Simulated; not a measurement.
# RhMn3N, a composed functional: a self-consistent calculation at fixed positions

Program: an electronic-structure code (development build), plane waves with its own PAW datasets. The cell is a known structure type with other elements put in, then strained and with its atoms displaced. It was generated, and needn't be a real material.

## Input

Lengths are in Å, energies in eV and positions fractional. Keys for the starting density, mixing and convergence are left out.

```yaml
crystal:
  lattice:
    - [3.825585, -0.01449, 0.065765]
    - [-0.01449, 3.807444, -0.042112]
    - [0.065765, -0.042112, 3.924889]
  atoms:
    - { symbol: Rh, position: [0.998152, 0.00555, 0.992267] }
    - { symbol: Mn, position: [0.975447, 0.491621, 0.501736] }
    - { symbol: Mn, position: [0.514617, 0.001301, 0.493653] }
    - { symbol: Mn, position: [0.520721, 0.510315, 0.007823] }
    - { symbol: "N", position: [0.512283, 0.507998, 0.50005] }
kpoints:
  mp_grid: { grid: [5, 5, 5], shift: [0.0, 0.0, 0.0] }
magnetization:
  spin_polarized: false
scf:
  occupations: { method: fermi_dirac }
  lower_state_search: "off"
hamiltonian:
  pseudopotentials: { kind: paw }
  xc:
    exchange: { pbe: { weight: 1.0, kappa: 1.219, mu: 0.1222 } }
    correlation: pbe
basis:
  ecutwfc: 420
```

## Result

- Free energy: -18304.3572 eV per cell, -3660.8714 eV per atom (its zero depends on the PAW datasets)
- Energy extrapolated to zero smearing: -18304.2397 eV per cell
- Valence electrons: 67
- k-points at the start of the run: 63
- Spin: not polarised

Electrons near each atom are the smooth valence density's integral over a sphere (radii in Å: Rh 1.40, Mn 1.40, N 1.02). The spheres may overlap, only waves up to 11 Å⁻¹ are summed, and the values aren't ionic charges.

| Atom | Electrons |
|---|---|
| Rh 1 | 16.25 |
| Mn 2 | 15.29 |
| Mn 3 | 15.22 |
| Mn 4 | 15.05 |
| N 5 | 5.24 |

Long-wave Fourier components of the smooth valence density, as its integral over the cell times exp(-iG·r), in electrons:

| h k l | d, Å | Re | Im |
|---|---|---|---|
| 0 0 1 | 3.922 | -2.98 | -0.32 |
| 1 0 0 | 3.824 | -2.92 | 4.92 |
| 0 1 0 | 3.807 | -2.90 | -0.20 |
| 1 0 1 | 2.786 | 3.36 | 0.18 |
| 0 1 -1 | 2.762 | 3.04 | 0.27 |
| 1 -1 0 | 2.707 | 3.03 | -0.46 |
| 0 1 1 | 2.703 | 3.03 | 1.18 |
| 1 0 -1 | 2.693 | 3.03 | -2.71 |
| 1 1 0 | 2.688 | 2.99 | -3.54 |
| 1 -1 1 | 2.270 | 30.4 | 0.27 |
| 1 1 1 | 2.226 | 29.6 | -0.35 |
| 1 1 -1 | 2.209 | 29.4 | -0.77 |
| 1 -1 -1 | 2.188 | 29.4 | -0.14 |
| 0 0 2 | 1.961 | 30.2 | 0.32 |

This state isn't known to be the ground state.
